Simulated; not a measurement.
# FeO2H2, a composed functional: a self-consistent calculation at fixed positions

Program: an electronic-structure code (development build), plane waves with its own PAW datasets. The cell is a known structure type with other elements put in, at an estimated volume. It was generated, and needn't be a real material.

## Input

Lengths are in Å, energies in eV and positions fractional. Keys for the starting density, mixing and convergence are left out.

```yaml
crystal:
  lattice:
    - [1.51020671, 2.6157527, 0.0]
    - [-1.51020671, 2.6157527, 0.0]
    - [0.0, 0.0, 4.58156897]
  atoms:
    - { symbol: Fe, position: [0.0, 0.0, 0.0], spin: 4.0 }
    - { symbol: O, position: [0.3333, 0.3334, 0.2216] }
    - { symbol: O, position: [0.6667, 0.6666, 0.7784] }
    - { symbol: H, position: [0.3333, 0.3334, 0.4303] }
    - { symbol: H, position: [0.6667, 0.6666, 0.5697] }
kpoints:
  mp_grid: { grid: [7, 7, 4], shift: [0, 0, 0] }
magnetization:
  spin_polarized: true
scf:
  occupations: { method: fermi_dirac }
hamiltonian:
  pseudopotentials: { kind: paw }
  xc: { preset: r2scan0, exx: 0.157 }
basis:
  ecutwfc: 500
```

## Result

- Free energy: -5653.7879 eV per cell, -1130.7576 eV per atom (its zero depends on the PAW datasets)
- Energy extrapolated to zero smearing: -5653.7879 eV per cell
- Valence electrons: 30
- k-points at the start of the run: 60
- Spin: collinear
- Total spin moment of the cell: about 4.0 μB

Electrons near each atom are the smooth valence density's integral over a sphere (radii in Å: Fe 1.40, O 0.95, H 0.66). The spheres may overlap, only waves up to 11 Å⁻¹ are summed, and the values aren't ionic charges. The spin moments are the program's own, from other spheres that don't overlap.

| Atom | Electrons | Spin moment, μB |
|---|---|---|
| Fe 1 | 16.03 | 3.44 |
| O 2 | 6.00 | 0.06 |
| O 3 | 6.00 | 0.06 |
| H 4 | 1.09 | 0.00 |
| H 5 | 1.09 | 0.00 |

Long-wave Fourier components of the smooth valence density, as its integral over the cell times exp(-iG·r), in electrons:

| h k l | d, Å | Re | Im |
|---|---|---|---|
| 0 0 1 | 4.582 | 14.1 | 0.00 |
| 0 1 0 | 2.616 | 6.03 | 0.00 |
| 1 0 0 | 2.616 | 6.03 | 0.00 |
| 1 1 0 | 2.616 | 6.03 | 0.00 |
| 0 0 2 | 2.291 | 2.93 | 0.00 |
| 0 1 1 | 2.272 | 2.78 | 0.00 |
| 0 1 -1 | 2.272 | 15.7 | 0.00 |
| 1 0 1 | 2.272 | 2.78 | 0.00 |
| 1 0 -1 | 2.272 | 15.7 | 0.00 |
| 1 1 1 | 2.272 | 15.7 | 0.00 |
| 1 1 -1 | 2.272 | 2.78 | 0.00 |
| 0 1 2 | 1.723 | 8.22 | 0.00 |
| 0 1 -2 | 1.723 | 10.4 | 0.00 |
| 1 0 2 | 1.723 | 8.22 | 0.00 |

This state isn't known to be the ground state. A hybrid can settle in a wrong state on a partly filled d or f shell, so these values are doubtful.
